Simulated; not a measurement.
# Pd2La2Se2O2, PBE with spin-orbit coupling: a self-consistent calculation at fixed positions

Program: an electronic-structure code (development build), plane waves with its own PAW datasets. The cell is a known structure type with other elements put in, at an estimated volume. It was generated, and needn't be a real material.

## Input

Lengths are in Å, energies in eV and positions fractional. Keys for the starting density, mixing and convergence are left out.

```yaml
crystal:
  lattice:
    - [4.057838, 0.0, 0.0]
    - [0.0, 4.057838, 0.0]
    - [0.0, 0.0, 8.777421]
  atoms:
    - { symbol: Pd, position: [0.25, 0.75, 0.5], spin: 1, spin_axis: [0.0, 0.0, 1.0] }
    - { symbol: Pd, position: [0.75, 0.25, 0.5], spin: 1, spin_axis: [0.0, 0.0, 1.0] }
    - { symbol: La, position: [0.25, 0.25, 0.1398] }
    - { symbol: La, position: [0.75, 0.75, 0.8602] }
    - { symbol: Se, position: [0.25, 0.25, 0.6698] }
    - { symbol: Se, position: [0.75, 0.75, 0.3302] }
    - { symbol: O, position: [0.25, 0.75, 0.0] }
    - { symbol: O, position: [0.75, 0.25, 0.0] }
kpoints:
  mp_grid: { grid: [5, 5, 2], shift: [0.0, 0.0, 0.5] }
magnetization:
  noncollinear: true
  spin_orbit: true
scf:
  occupations: { method: gaussian, width: 0.0967 }
hamiltonian:
  pseudopotentials: { kind: paw_fr }
  xc: pbe
basis:
  ecutwfc: 420
```

## Result

- Free energy: -38544.3019 eV per cell, -4818.0377 eV per atom (its zero depends on the PAW datasets)
- Energy extrapolated to zero smearing: -38544.2827 eV per cell
- Valence electrons: 102
- k-points at the start of the run: 6
- Spin: spinor wavefunctions, with every site's spin moment under 0.01 μB

Electrons near each atom are the smooth valence density's integral over a sphere (radii in Å: Pd 1.40, La 1.40, Se 1.40, O 0.95). The spheres may overlap, only waves up to 11 Å⁻¹ are summed, and the values aren't ionic charges.

| Atom | Electrons |
|---|---|
| Pd 1 | 17.45 |
| Pd 2 | 17.45 |
| La 3 | 8.29 |
| La 4 | 8.29 |
| Se 5 | 15.24 |
| Se 6 | 15.24 |
| O 7 | 5.71 |
| O 8 | 5.71 |

Long-wave Fourier components of the smooth valence density, as its integral over the cell times exp(-iG·r), in electrons:

| h k l | d, Å | Re | Im |
|---|---|---|---|
| 0 0 1 | 8.777 | -24.8 | 0.00 |
| 0 0 2 | 4.389 | 23.4 | 0.00 |
| 0 1 1 | 3.683 | 13.0 | 0.00 |
| 0 1 -1 | 3.683 | -13.0 | 0.00 |
| 1 0 1 | 3.683 | 13.0 | 0.00 |
| 1 0 -1 | 3.683 | -13.0 | 0.00 |
| 0 1 2 | 2.979 | -26.1 | 0.00 |
| 0 1 -2 | 2.979 | 26.1 | 0.00 |
| 1 0 2 | 2.979 | -26.1 | 0.00 |
| 1 0 -2 | 2.979 | 26.1 | 0.00 |
| 0 0 3 | 2.926 | 0.67 | 0.00 |
| 1 1 0 | 2.869 | 2.73 | 0.00 |
| 1 -1 0 | 2.869 | -2.73 | 0.00 |
| 1 1 1 | 2.727 | -7.51 | 0.00 |

This state isn't known to be the ground state.
